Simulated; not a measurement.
# H4Ca2Te8, r2SCAN: a self-consistent calculation at fixed positions

Program: an electronic-structure code (development build), plane waves with its own PAW datasets. The cell is a known structure type with other elements put in, at an estimated volume. It was generated, and needn't be a real material.

## Input

Lengths are in Å, energies in eV and positions fractional. Keys for the starting density, mixing and convergence are left out.

```yaml
crystal:
  lattice:
    - [0.0, 0.0, 3.964847]
    - [0.0, -12.612664, 0.0]
    - [6.148927, 0.0, 1.982424]
  atoms:
    - { symbol: H, position: [0.874, 0.935, 0.252] }
    - { symbol: H, position: [0.126, 0.065, 0.748] }
    - { symbol: H, position: [0.874, 0.565, 0.252] }
    - { symbol: H, position: [0.126, 0.435, 0.748] }
    - { symbol: Ca, position: [0.616, 0.75, 0.768] }
    - { symbol: Ca, position: [0.384, 0.25, 0.232] }
    - { symbol: Te, position: [0.5, 0.0, 0.0] }
    - { symbol: Te, position: [0.5, 0.5, 0.0] }
    - { symbol: Te, position: [0.94, 0.75, 0.12] }
    - { symbol: Te, position: [0.06, 0.25, 0.88] }
    - { symbol: Te, position: [0.764, 0.1, 0.472] }
    - { symbol: Te, position: [0.236, 0.9, 0.528] }
    - { symbol: Te, position: [0.764, 0.4, 0.472] }
    - { symbol: Te, position: [0.236, 0.6, 0.528] }
kpoints:
  mp_grid: { grid: [5, 2, 3], shift: [0.5, 0.5, 0.0] }
magnetization:
  spin_polarized: false
scf:
  occupations: { method: fermi_dirac, width: 0.0917 }
  lower_state_search: "off"
hamiltonian:
  pseudopotentials: { kind: paw }
  xc: r2scan
basis:
  ecutwfc: 500
```

## Result

- Free energy: -59660.9822 eV per cell, -4261.4987 eV per atom (its zero depends on the PAW datasets)
- Energy extrapolated to zero smearing: -59660.8592 eV per cell
- Valence electrons: 152
- k-points at the start of the run: 8
- Spin: not polarised

Electrons near each atom are the smooth valence density's integral over a sphere (radii in Å: H 0.66, Ca 1.40, Te 1.40). The spheres may overlap, only waves up to 11 Å⁻¹ are summed, and the values aren't ionic charges.

| Atom | Electrons |
|---|---|
| H 1 | 0.46 |
| H 2 | 0.46 |
| H 3 | 0.46 |
| H 4 | 0.46 |
| Ca 5 | 8.55 |
| Ca 6 | 8.55 |
| Te 7 | 13.88 |
| Te 8 | 13.88 |
| Te 9 | 14.06 |
| Te 10 | 14.06 |
| Te 11 | 14.01 |
| Te 12 | 14.01 |
| Te 13 | 14.01 |
| Te 14 | 14.01 |

Long-wave Fourier components of the smooth valence density, as its integral over the cell times exp(-iG·r), in electrons:

| h k l | d, Å | Re | Im |
|---|---|---|---|
| 0 2 0 | 6.306 | 2.61 | 0.00 |
| 0 0 1 | 6.149 | -4.73 | 0.00 |
| 0 1 1 | 5.527 | -1.82 | 0.00 |
| 0 1 -1 | 5.527 | 1.82 | 0.00 |
| 0 2 1 | 4.402 | -10.0 | 0.00 |
| 0 2 -1 | 4.402 | -10.0 | 0.00 |
| 1 0 1 | 3.774 | -5.41 | 0.00 |
| 1 0 0 | 3.774 | -5.42 | 0.00 |
| 1 1 1 | 3.615 | -7.99 | 0.00 |
| 1 -1 1 | 3.615 | 7.99 | 0.00 |
| 1 1 0 | 3.615 | 8.01 | 0.00 |
| 1 -1 0 | 3.615 | -8.01 | 0.00 |
| 0 3 1 | 3.470 | -6.49 | 0.00 |
| 0 3 -1 | 3.470 | 6.49 | 0.00 |

This state isn't known to be the ground state.
